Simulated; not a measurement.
# Na5SRhO2, a composed functional: a self-consistent calculation at fixed positions

Program: an electronic-structure code (development build), plane waves with its own PAW datasets. The cell is a known structure type with other elements put in, at an estimated volume. It was generated, and needn't be a real material.

## Input

Lengths are in Å, energies in eV and positions fractional. Keys for the starting density, mixing and convergence are left out.

```yaml
crystal:
  lattice:
    - [4.656105, 0.0, 0.0]
    - [0.0, 4.656105, 0.0]
    - [0.0, 0.0, 8.157829]
  atoms:
    - { symbol: Na, position: [0.0, 0.0, 0.5] }
    - { symbol: S, position: [0.5, 0.5, 0.5] }
    - { symbol: Na, position: [0.0, 0.5, 0.2558] }
    - { symbol: Na, position: [0.5, 0.0, 0.2558] }
    - { symbol: Na, position: [0.0, 0.5, 0.7442] }
    - { symbol: Na, position: [0.5, 0.0, 0.7442] }
    - { symbol: Rh, position: [0.0, 0.0, 0.0] }
    - { symbol: O, position: [0.0, 0.0, 0.2187] }
    - { symbol: O, position: [0.0, 0.0, 0.7813] }
kpoints:
  mp_grid: { grid: [4, 4, 3], shift: [0.0, 0.0, 0.0] }
magnetization:
  spin_polarized: false
scf:
  occupations: { method: fermi_dirac }
  lower_state_search: "off"
hamiltonian:
  pseudopotentials: { kind: paw }
  xc: { exchange: { rpbe: 0.48, rpw86: 0.52 }, correlation: pbe }
basis:
  ecutwfc: 420
```

## Result

- Free energy: -15948.0945 eV per cell, -1772.0105 eV per atom (its zero depends on the PAW datasets)
- Energy extrapolated to zero smearing: -15947.9585 eV per cell
- Valence electrons: 80
- k-points at the start of the run: 12
- Spin: not polarised

Electrons near each atom are the smooth valence density's integral over a sphere (radii in Å: Na 1.40, S 1.32, Rh 1.40, O 0.95). The spheres may overlap, only waves up to 11 Å⁻¹ are summed, and the values aren't ionic charges.

| Atom | Electrons |
|---|---|
| Na 1 | 8.35 |
| S 2 | 5.25 |
| Na 3 | 8.33 |
| Na 4 | 8.33 |
| Na 5 | 8.33 |
| Na 6 | 8.33 |
| Rh 7 | 16.98 |
| O 8 | 5.75 |
| O 9 | 5.75 |

Long-wave Fourier components of the smooth valence density, as its integral over the cell times exp(-iG·r), in electrons:

| h k l | d, Å | Re | Im |
|---|---|---|---|
| 0 0 1 | 8.158 | 3.03 | 0.00 |
| 0 1 0 | 4.656 | 27.9 | 0.00 |
| 1 0 0 | 4.656 | 27.9 | 0.00 |
| 0 0 2 | 4.079 | -14.5 | 0.00 |
| 0 1 1 | 4.044 | 11.7 | 0.00 |
| 0 1 -1 | 4.044 | 11.7 | 0.00 |
| 1 0 1 | 4.044 | 11.7 | 0.00 |
| 1 0 -1 | 4.044 | 11.7 | 0.00 |
| 1 1 0 | 3.292 | 3.31 | 0.00 |
| 1 -1 0 | 3.292 | 3.31 | 0.00 |
| 0 1 2 | 3.068 | 6.23 | 0.00 |
| 0 1 -2 | 3.068 | 6.23 | 0.00 |
| 1 0 2 | 3.068 | 6.23 | 0.00 |
| 1 0 -2 | 3.068 | 6.23 | 0.00 |

This state isn't known to be the ground state.
